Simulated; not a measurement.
# NH3, PBE: a self-consistent calculation at fixed positions

Program: an electronic-structure code (development build), plane waves with its own PAW datasets. The system is an isolated atom, molecule or cluster in a periodic box.

## Input

Lengths are in Å, energies in eV and positions fractional. Keys for the starting density, mixing and convergence are left out.

```yaml
crystal:
  lattice:
    - [10.015725, 0.0, 0.0]
    - [0.0, 9.906458, 0.0]
    - [0.0, 0.0, 9.927499]
  atoms:
    - { symbol: "N", position: [0.471247893, 0.542339298, 0.46365265] }
    - { symbol: H, position: [0.43240234, 0.537438384, 0.563754894] }
    - { symbol: H, position: [0.478536929, 0.43717169, 0.436245106] }
    - { symbol: H, position: [0.56759766, 0.56282831, 0.45936475] }
kpoints:
  mp_grid: { grid: [1, 1, 1], shift: [0.0, 0.0, 0.0] }
magnetization:
  spin_polarized: false
scf:
  occupations: { method: fermi_dirac }
  lower_state_search: "off"
hamiltonian:
  pseudopotentials: { kind: paw }
  xc: pbe
basis:
  ecutwfc: 420
```

## Result

- Free energy: -432.4246 eV per cell, -108.1062 eV per atom (its zero depends on the PAW datasets)
- Energy extrapolated to zero smearing: -432.4246 eV per cell
- Valence electrons: 8
- k-points at the start of the run: 1
- Spin: not polarised

Electrons near each atom are the smooth valence density's integral over a sphere (radii in Å: N 1.02, H 0.66). The spheres may overlap, only waves up to 11 Å⁻¹ are summed, and the values aren't ionic charges.

| Atom | Electrons |
|---|---|
| N 1 | 5.35 |
| H 2 | 0.87 |
| H 3 | 0.86 |
| H 4 | 1.02 |

Long-wave Fourier components of the smooth valence density, as its integral over the cell times exp(-iG·r), in electrons:

| h k l | d, Å | Re | Im |
|---|---|---|---|
| 1 0 0 | 10.016 | -7.44 | -1.09 |
| 0 0 1 | 9.928 | -7.36 | -1.43 |
| 0 1 0 | 9.906 | -7.33 | 1.59 |
| 1 0 1 | 7.051 | 6.74 | 2.34 |
| 1 0 -1 | 7.051 | 6.97 | -0.36 |
| 1 1 0 | 7.043 | 7.01 | -0.46 |
| 1 -1 0 | 7.043 | 6.62 | 2.47 |
| 0 1 1 | 7.012 | 6.99 | -0.19 |
| 0 1 -1 | 7.012 | 6.52 | -2.78 |
| 1 1 1 | 5.744 | -6.59 | -0.78 |
| 1 1 -1 | 5.744 | -6.35 | 1.68 |
| 1 -1 1 | 5.744 | -5.80 | -3.49 |
| 1 -1 -1 | 5.744 | -6.44 | -1.06 |
| 2 0 0 | 5.008 | 5.99 | 1.87 |

This state isn't known to be the ground state.
